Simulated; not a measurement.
# GeCdAg, r2SCAN: a self-consistent calculation at fixed positions

Program: an electronic-structure code (development build), plane waves with its own PAW datasets. The cell is a known structure type with other elements put in, at an estimated volume, with no exact symmetry. It was generated, and needn't be a real material.

## Input

Lengths are in Å, energies in eV and positions fractional. Keys for the starting density, mixing and convergence are left out.

```yaml
crystal:
  lattice:
    - [0.01642591, 2.91723075, 2.91086304]
    - [2.93450777, -0.00356358, 2.93085253]
    - [2.92375861, 2.92647007, 0.00718659]
  atoms:
    - { symbol: Ge, position: [0.006489, 0.964316, 0.009574] }
    - { symbol: Cd, position: [0.484854, 0.493323, 0.508014] }
    - { symbol: Ag, position: [0.258456, 0.254889, 0.252288] }
kpoints:
  mp_grid: { grid: [5, 5, 5], shift: [0.0, 0.5, 0.5] }
magnetization:
  spin_polarized: false
scf:
  occupations: { method: fermi_dirac }
  lower_state_search: "off"
hamiltonian:
  pseudopotentials: { kind: paw }
  xc: r2scan
basis:
  ecutwfc: 500
```

## Result

- Free energy: -20173.1787 eV per cell, -6724.3929 eV per atom (its zero depends on the PAW datasets)
- Energy extrapolated to zero smearing: -20173.1632 eV per cell
- Valence electrons: 53
- k-points at the start of the run: 63
- Spin: not polarised

Electrons near each atom are the smooth valence density's integral over a sphere (radii in Å: Ge 1.40, Cd 1.40, Ag 1.40). The spheres may overlap, only waves up to 11 Å⁻¹ are summed, and the values aren't ionic charges.

| Atom | Electrons |
|---|---|
| Ge 1 | 13.23 |
| Cd 2 | 19.15 |
| Ag 3 | 18.76 |

Long-wave Fourier components of the smooth valence density, as its integral over the cell times exp(-iG·r), in electrons:

| h k l | d, Å | Re | Im |
|---|---|---|---|
| 0 1 0 | 3.386 | -4.83 | -12.0 |
| 1 1 1 | 3.380 | -2.82 | 13.6 |
| 0 0 1 | 3.369 | -4.33 | -13.5 |
| 1 0 0 | 3.355 | -4.80 | -15.4 |
| 1 0 1 | 2.924 | 10.3 | 0.47 |
| 0 1 1 | 2.921 | 10.3 | 2.01 |
| 1 1 0 | 2.917 | 10.1 | 4.59 |
| 1 2 1 | 2.074 | 25.2 | 2.66 |
| 0 1 -1 | 2.070 | 25.4 | 2.83 |
| 1 1 2 | 2.068 | 25.7 | -0.16 |
| 1 -1 0 | 2.064 | 25.4 | -1.63 |
| 2 1 1 | 2.061 | 25.4 | 1.04 |
| 1 0 -1 | 2.054 | 25.5 | 1.20 |
| 1 2 2 | 1.766 | -2.49 | -5.52 |

This state isn't known to be the ground state.
